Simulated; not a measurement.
# ClNa, r2SCANh: a self-consistent calculation at fixed positions

Program: an electronic-structure code (development build), plane waves with its own PAW datasets. The cell is a known structure type with other elements put in, at an estimated volume. It was generated, and needn't be a real material.

## Input

Lengths are in Å, energies in eV and positions fractional. Keys for the starting density, mixing and convergence are left out.

```yaml
crystal:
  lattice:
    - [0.0, 2.859076, 2.859076]
    - [2.859076, 0.0, 2.859076]
    - [2.859076, 2.859076, 0.0]
  atoms:
    - { symbol: Cl, position: [0.0, 0.0, 0.0] }
    - { symbol: Na, position: [0.5, 0.5, 0.5] }
kpoints:
  mp_grid: { grid: [3, 3, 3], shift: [0, 0, 0] }
magnetization:
  spin_polarized: false
scf:
  occupations: { method: fermi_dirac }
hamiltonian:
  pseudopotentials: { kind: paw }
  xc: r2scanh
basis:
  ecutwfc: 500
```

## Result

The hybrid ran on the mesh above. Its free energy and density were then corrected to a 5×5×5 mesh, by adding the change that an r2SCAN run showed between the two meshes.

- Free energy: -2576.1509 eV per cell, -1288.0755 eV per atom (its zero depends on the PAW datasets)
- Valence electrons: 16
- k-points at the start of the run: 4
- Spin: not polarised

Electrons near each atom are the smooth valence density's integral over a sphere (radii in Å: Cl 1.28, Na 1.40). The spheres may overlap, only waves up to 11 Å⁻¹ are summed, and the values aren't ionic charges.

| Atom | Electrons |
|---|---|
| Cl 1 | 6.25 |
| Na 2 | 8.21 |

Long-wave Fourier components of the smooth valence density, as its integral over the cell times exp(-iG·r), in electrons:

| h k l | d, Å | Re | Im |
|---|---|---|---|
| 0 0 1 | 3.301 | -2.86 | 0.00 |
| 0 1 0 | 3.301 | -2.86 | 0.00 |
| 1 0 0 | 3.301 | -2.86 | 0.00 |
| 1 1 1 | 3.301 | -2.86 | 0.00 |
| 0 1 1 | 2.859 | 9.83 | 0.00 |
| 1 0 1 | 2.859 | 9.83 | 0.00 |
| 1 1 0 | 2.859 | 9.83 | 0.00 |
| 0 1 -1 | 2.022 | 6.80 | 0.00 |
| 1 0 -1 | 2.022 | 6.80 | 0.00 |
| 1 1 2 | 2.022 | 6.80 | 0.00 |
| 1 2 1 | 2.022 | 6.80 | 0.00 |
| 1 -1 0 | 2.022 | 6.80 | 0.00 |
| 2 1 1 | 2.022 | 6.80 | 0.00 |
| 0 1 2 | 1.724 | -4.04 | 0.00 |

This state isn't known to be the ground state.
